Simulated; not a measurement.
# CuBr, a composed functional: a self-consistent calculation at fixed positions

Program: an electronic-structure code (development build), plane waves with its own PAW datasets. The cell matches entry 9008841 of the Crystallography Open Database, at 1.006 times its volume per atom.

## Input

Lengths are in Å, energies in eV and positions fractional. Keys for the starting density, mixing and convergence are left out.

```yaml
crystal:
  lattice:
    - [0.0, 2.85071079, 2.85071079]
    - [2.85071079, 0.0, 2.85071079]
    - [2.85071079, 2.85071079, 0.0]
  atoms:
    - { symbol: Cu, position: [0.0, 0.0, 0.0], spin: 1.0 }
    - { symbol: Br, position: [0.25, 0.25, 0.25], spin: 0.0 }
kpoints:
  mp_grid: { grid: [3, 3, 3], shift: [0, 0, 0] }
magnetization:
  spin_polarized: true
scf:
  occupations: { method: fermi_dirac }
hamiltonian:
  pseudopotentials: { kind: paw }
  xc: { preset: r2scan0, exx: 0.38 }
basis:
  ecutwfc: 500
```

## Result

The hybrid ran on the mesh above. Its free energy and density were then corrected to a 6×6×6 mesh, by adding the change that an r2SCAN run showed between the two meshes.

- Free energy: -9421.3605 eV per cell, -4710.6802 eV per atom (its zero depends on the PAW datasets)
- Valence electrons: 26
- k-points at the start of the run: 4
- Spin: collinear, with every site's spin moment under 0.01 μB

Electrons near each atom are the smooth valence density's integral over a sphere (radii in Å: Cu 1.40, Br 1.40). The spheres may overlap, only waves up to 11 Å⁻¹ are summed, and the values aren't ionic charges.

| Atom | Electrons |
|---|---|
| Cu 1 | 18.45 |
| Br 2 | 6.25 |

Long-wave Fourier components of the smooth valence density, as its integral over the cell times exp(-iG·r), in electrons:

| h k l | d, Å | Re | Im |
|---|---|---|---|
| 0 0 1 | 3.292 | 15.2 | -3.34 |
| 0 1 0 | 3.292 | 15.2 | -3.34 |
| 1 0 0 | 3.292 | 15.2 | -3.34 |
| 1 1 1 | 3.292 | 15.2 | 3.34 |
| 0 1 1 | 2.851 | 11.8 | 0.00 |
| 1 0 1 | 2.851 | 11.8 | 0.00 |
| 1 1 0 | 2.851 | 11.8 | 0.00 |
| 0 1 -1 | 2.016 | 12.4 | 0.00 |
| 1 0 -1 | 2.016 | 12.4 | 0.00 |
| 1 1 2 | 2.016 | 12.4 | 0.00 |
| 1 2 1 | 2.016 | 12.4 | 0.00 |
| 1 -1 0 | 2.016 | 12.4 | 0.00 |
| 2 1 1 | 2.016 | 12.4 | 0.00 |
| 0 1 2 | 1.719 | 10.1 | 0.17 |

This state isn't known to be the ground state.
